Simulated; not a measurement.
# YbCu4Ga8, r2SCAN: a self-consistent calculation at fixed positions

Program: an electronic-structure code (development build), plane waves with its own PAW datasets. The cell is strained, with displaced atoms. It was generated, and needn't be a real material.

## Input

Lengths are in Å, energies in eV and positions fractional. Keys for the starting density, mixing and convergence are left out.

```yaml
crystal:
  lattice:
    - [-0.010627, -0.033995, 5.113147]
    - [4.338549, -4.220417, 2.576188]
    - [4.417428, 4.288669, -2.594028]
  atoms:
    - { symbol: Yb, position: [0.030293, 0.017068, 0.97459] }
    - { symbol: Cu, position: [0.430407, 0.058879, 0.43357] }
    - { symbol: Cu, position: [0.563924, 0.502279, 0.988261] }
    - { symbol: Cu, position: [0.990063, 0.99921, 0.478782] }
    - { symbol: Cu, position: [0.011735, 0.529802, 0.022955] }
    - { symbol: Ga, position: [0.076315, 0.386641, 0.34338] }
    - { symbol: Ga, position: [0.283014, 0.689372, 0.3287] }
    - { symbol: Ga, position: [0.941552, 0.642123, 0.594727] }
    - { symbol: Ga, position: [0.589232, 0.360101, 0.61378] }
    - { symbol: Ga, position: [0.421812, 0.777689, 0.762] }
    - { symbol: Ga, position: [0.232588, 0.192164, 0.690658] }
    - { symbol: Ga, position: [0.47919, 0.197094, 0.210651] }
    - { symbol: Ga, position: [0.727078, 0.744124, 0.224921] }
kpoints:
  mp_grid: { grid: [4, 3, 3], shift: [0.5, 0.0, 0.5] }
magnetization:
  spin_polarized: false
scf:
  occupations: { method: fermi_dirac }
  lower_state_search: standard
hamiltonian:
  pseudopotentials: { kind: paw }
  xc: r2scan
basis:
  ecutwfc: 500
```

## Result

- Free energy: -70649.2969 eV per cell, -5434.5613 eV per atom (its zero depends on the PAW datasets)
- Energy extrapolated to zero smearing: -70649.2120 eV per cell
- Valence electrons: 204
- k-points at the start of the run: 18
- Spin: not polarised

Electrons near each atom are the smooth valence density's integral over a sphere (radii in Å: Yb 1.40, Cu 1.40, Ga 1.40). The spheres may overlap, only waves up to 11 Å⁻¹ are summed, and the values aren't ionic charges.

| Atom | Electrons |
|---|---|
| Yb 1 | 22.13 |
| Cu 2 | 19.55 |
| Cu 3 | 18.92 |
| Cu 4 | 19.17 |
| Cu 5 | 18.93 |
| Ga 6 | 12.95 |
| Ga 7 | 12.40 |
| Ga 8 | 12.28 |
| Ga 9 | 12.31 |
| Ga 10 | 12.44 |
| Ga 11 | 12.57 |
| Ga 12 | 12.75 |
| Ga 13 | 12.67 |

Long-wave Fourier components of the smooth valence density, as its integral over the cell times exp(-iG·r), in electrons:

| h k l | d, Å | Re | Im |
|---|---|---|---|
| 0 0 1 | 6.138 | -6.57 | -13.5 |
| 0 1 0 | 6.041 | 2.01 | -0.55 |
| 1 0 -1 | 4.423 | 5.78 | 11.4 |
| 1 1 0 | 4.407 | -2.61 | -7.54 |
| 1 1 -1 | 4.404 | -0.05 | -33.1 |
| 0 1 1 | 4.378 | -25.9 | 8.92 |
| 1 0 0 | 4.352 | 9.83 | -16.9 |
| 0 1 -1 | 4.237 | -28.8 | 8.57 |
| 1 0 -2 | 3.123 | 17.8 | 8.88 |
| 1 1 1 | 3.094 | 31.1 | 8.48 |
| 1 1 -2 | 3.090 | 17.7 | -11.4 |
| 1 2 0 | 3.087 | 25.2 | 1.35 |
| 1 -1 -1 | 3.079 | 8.57 | -5.48 |
| 0 0 2 | 3.069 | 31.9 | 4.42 |

This state isn't known to be the ground state.
